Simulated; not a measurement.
# Hg3Ge2S8K2, a composed functional: a self-consistent calculation at fixed positions

Program: an electronic-structure code (development build), plane waves with its own PAW datasets. The cell is a slab in vacuum. It was generated, and needn't be a real material.

## Input

Lengths are in Å, energies in eV and positions fractional. Keys for the starting density, mixing and convergence are left out.

```yaml
crystal:
  lattice:
    - [11.908825, 0.0, 0.0]
    - [0.798965, 6.334703, 0.0]
    - [0.0, 0.0, 17.137016]
  atoms:
    - { symbol: Hg, position: [0.321387, 0.316468, 0.173152] }
    - { symbol: Hg, position: [0.488446, 0.828165, 0.015166] }
    - { symbol: Hg, position: [0.926616, 0.516994, 0.070912] }
    - { symbol: Ge, position: [0.998157, 0.368693, 0.266427] }
    - { symbol: Ge, position: [0.462508, 0.830382, 0.260108] }
    - { symbol: S, position: [0.167958, 0.209137, 0.281548] }
    - { symbol: S, position: [0.378016, 0.743079, 0.155869] }
    - { symbol: S, position: [0.907656, 0.233401, 0.164012] }
    - { symbol: S, position: [0.641047, 0.685962, 0.275563] }
    - { symbol: S, position: [0.191719, 0.38149, 0.065224] }
    - { symbol: S, position: [0.479358, 0.181475, 0.255771] }
    - { symbol: S, position: [0.005436, 0.706437, 0.241603] }
    - { symbol: S, position: [0.67387, 0.820895, 0.066618] }
    - { symbol: K, position: [0.1336, 0.91433, 0.090323] }
    - { symbol: K, position: [0.644498, 0.334821, 0.126918] }
kpoints:
  mp_grid: { grid: [2, 3, 1], shift: [0.0, 0.5, 0.0] }
magnetization:
  spin_polarized: false
scf:
  occupations: { method: fermi_dirac }
  lower_state_search: "off"
hamiltonian:
  pseudopotentials: { kind: paw }
  xc: { exchange: pbe, correlation: pbe }
basis:
  ecutwfc: 420
```

## Result

- Free energy: -60322.2596 eV per cell, -4021.4840 eV per atom (its zero depends on the PAW datasets)
- Energy extrapolated to zero smearing: -60322.0861 eV per cell
- Valence electrons: 154
- k-points at the start of the run: 4
- Spin: not polarised

Electrons near each atom are the smooth valence density's integral over a sphere (radii in Å: Hg 1.40, Ge 1.40, S 1.32, K 1.40). The spheres may overlap, only waves up to 11 Å⁻¹ are summed, and the values aren't ionic charges.

| Atom | Electrons |
|---|---|
| Hg 1 | 18.60 |
| Hg 2 | 18.51 |
| Hg 3 | 18.44 |
| Ge 4 | 13.10 |
| Ge 5 | 13.11 |
| S 6 | 5.21 |
| S 7 | 5.31 |
| S 8 | 5.27 |
| S 9 | 5.12 |
| S 10 | 5.14 |
| S 11 | 5.26 |
| S 12 | 5.14 |
| S 13 | 5.11 |
| K 14 | 7.81 |
| K 15 | 7.81 |

Long-wave Fourier components of the smooth valence density, as its integral over the cell times exp(-iG·r), in electrons:

| h k l | d, Å | Re | Im |
|---|---|---|---|
| 0 0 1 | 17.137 | 72.5 | -104 |
| 1 0 0 | 11.815 | -10.2 | -15.4 |
| 1 0 1 | 9.727 | -21.9 | -0.28 |
| 1 0 -1 | 9.727 | 8.67 | -5.13 |
| 0 0 2 | 8.569 | -21.6 | -58.9 |
| 1 0 2 | 6.936 | -7.88 | 11.6 |
| 1 0 -2 | 6.936 | 5.44 | 16.7 |
| 0 1 0 | 6.335 | -17.5 | 1.75 |
| 0 1 1 | 5.942 | -21.0 | 25.3 |
| 0 1 -1 | 5.942 | 3.14 | -4.43 |
| 2 0 0 | 5.908 | 39.0 | 14.9 |
| 1 1 0 | 5.899 | -44.3 | -34.7 |
| 0 0 3 | 5.712 | 1.27 | -0.84 |
| 2 0 1 | 5.585 | 25.0 | -13.5 |

This state isn't known to be the ground state.
